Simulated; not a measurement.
# Cu2C2O6, r2SCANh: a self-consistent calculation at fixed positions

Program: an electronic-structure code (development build), plane waves with its own PAW datasets. The cell matches entry 9000104 of the Crystallography Open Database, at 1.046 times its volume per atom.

## Input

Lengths are in Å, energies in eV and positions fractional. Keys for the starting density, mixing and convergence are left out.

```yaml
crystal:
  lattice:
    - [4.868127, 0.0, 0.0]
    - [-2.434064, 4.215924, 0.0]
    - [0.0, -2.810613, 5.237601]
  atoms:
    - { symbol: Cu, position: [0.0, 0.0, 0.0] }
    - { symbol: Cu, position: [0.5, 0.0, 0.5] }
    - { symbol: C, position: [0.25, 0.5, 0.75] }
    - { symbol: C, position: [0.75, 0.5, 0.25] }
    - { symbol: O, position: [0.5181, 0.5, 0.75] }
    - { symbol: O, position: [0.25, 0.7681, 0.75] }
    - { symbol: O, position: [0.9819, 0.2319, 0.75] }
    - { symbol: O, position: [0.4819, 0.5, 0.25] }
    - { symbol: O, position: [0.75, 0.2319, 0.25] }
    - { symbol: O, position: [0.0181, 0.7681, 0.25] }
kpoints:
  mp_grid: { grid: [3, 3, 2], shift: [0, 0, 0] }
magnetization:
  spin_polarized: false
scf:
  occupations: { method: fermi_dirac }
hamiltonian:
  pseudopotentials: { kind: paw }
  xc: r2scanh
basis:
  ecutwfc: 500
```

## Result

The hybrid ran on the mesh above. Its free energy and density were then corrected to a 5×5×4 mesh, by adding the change that an r2SCAN run showed between the two meshes.

- Free energy: -17168.2747 eV per cell, -1716.8275 eV per atom (its zero depends on the PAW datasets)
- Valence electrons: 82
- k-points at the start of the run: 8
- Spin: not polarised

Electrons near each atom are the smooth valence density's integral over a sphere (radii in Å: Cu 1.40, C 1.06, O 0.95). The spheres may overlap, only waves up to 11 Å⁻¹ are summed, and the values aren't ionic charges.

| Atom | Electrons |
|---|---|
| Cu 1 | 18.10 |
| Cu 2 | 18.10 |
| C 3 | 5.68 |
| C 4 | 5.68 |
| O 5 | 5.90 |
| O 6 | 5.90 |
| O 7 | 5.90 |
| O 8 | 5.90 |
| O 9 | 5.90 |
| O 10 | 5.90 |

Long-wave Fourier components of the smooth valence density, as the integral over the cell of the density times exp(-iG·r), in electrons:

| h k l | d, Å | Re | Im |
|---|---|---|---|
| 0 1 0 | 3.715 | 18.8 | 0.00 |
| 1 0 -1 | 3.715 | 18.8 | 0.00 |
| 1 -1 1 | 3.715 | 18.8 | 0.00 |
| 0 1 -2 | 2.874 | 38.7 | 0.00 |
| 1 0 1 | 2.874 | 38.8 | 0.00 |
| 1 -1 -1 | 2.874 | 38.8 | 0.00 |
| 0 0 2 | 2.619 | -0.39 | 0.00 |
| 1 1 -1 | 2.434 | 19.9 | 0.00 |
| 1 -2 1 | 2.434 | 19.9 | 0.00 |
| 2 -1 0 | 2.434 | 19.9 | 0.00 |
| 1 1 0 | 2.207 | 15.1 | 0.00 |
| 1 1 -2 | 2.207 | -15.1 | 0.00 |
| 1 -2 0 | 2.207 | -15.1 | 0.00 |
| 1 -2 2 | 2.207 | 15.1 | 0.00 |

This state isn't known to be the ground state.
